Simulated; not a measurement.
# Si4O2, a composed functional: a self-consistent calculation at fixed positions

Program: an electronic-structure code (development build), plane waves with its own PAW datasets. The cell is a known structure type with other elements put in, at an estimated volume. It was generated, and needn't be a real material.

## Input

Lengths are in Å, energies in eV and positions fractional. Keys for the starting density, mixing and convergence are left out.

```yaml
crystal:
  lattice:
    - [0.0, 3.54397, 0.0]
    - [3.54397, 0.0, 0.0]
    - [1.771985, 1.771985, -5.83969]
  atoms:
    - { symbol: Si, position: [0.4167, 0.4167, 0.1666] }
    - { symbol: Si, position: [0.1667, 0.6667, 0.6666] }
    - { symbol: Si, position: [0.3333, 0.8333, 0.3334] }
    - { symbol: Si, position: [0.5833, 0.5833, 0.8334] }
    - { symbol: O, position: [0.0, 0.0, 0.0] }
    - { symbol: O, position: [0.75, 0.25, 0.5] }
kpoints:
  mp_grid: { grid: [5, 5, 3], shift: [0.0, 0.0, 0.5] }
magnetization:
  spin_polarized: false
scf:
  occupations: { method: fermi_dirac }
  lower_state_search: "off"
hamiltonian:
  pseudopotentials: { kind: paw }
  xc: { exchange: { rpbe: 0.73, slater: 0.27 }, correlation: pbe }
basis:
  ecutwfc: 420
```

## Result

- Free energy: -3622.4106 eV per cell, -603.7351 eV per atom (its zero depends on the PAW datasets)
- Energy extrapolated to zero smearing: -3622.3922 eV per cell
- Valence electrons: 28
- k-points at the start of the run: 24
- Spin: not polarised

Electrons near each atom are the smooth valence density's integral over a sphere (radii in Å: Si 1.40, O 0.95). The spheres may overlap, only waves up to 11 Å⁻¹ are summed, and the values aren't ionic charges.

| Atom | Electrons |
|---|---|
| Si 1 | 4.25 |
| Si 2 | 4.25 |
| Si 3 | 4.25 |
| Si 4 | 4.25 |
| O 5 | 5.40 |
| O 6 | 5.40 |

Long-wave Fourier components of the smooth valence density, as its integral over the cell times exp(-iG·r), in electrons:

| h k l | d, Å | Re | Im |
|---|---|---|---|
| 0 1 0 | 3.391 | 2.07 | -2.07 |
| 0 1 1 | 3.391 | 2.07 | 2.07 |
| 1 0 0 | 3.391 | 2.07 | 2.07 |
| 1 0 1 | 3.391 | 2.07 | -2.07 |
| 0 0 2 | 2.920 | 6.77 | 0.00 |
| 0 1 2 | 2.621 | 4.14 | -4.14 |
| 0 1 -1 | 2.621 | 4.14 | 4.14 |
| 1 0 2 | 2.621 | 4.14 | 4.14 |
| 1 0 -1 | 2.621 | 4.14 | -4.14 |
| 1 1 0 | 2.303 | 7.96 | 0.00 |
| 1 1 2 | 2.303 | 7.96 | 0.00 |
| 1 -1 1 | 2.303 | 7.96 | 0.00 |
| 1 -1 -1 | 2.303 | 7.96 | 0.00 |
| 0 1 3 | 1.950 | 2.73 | 2.73 |

This state isn't known to be the ground state.
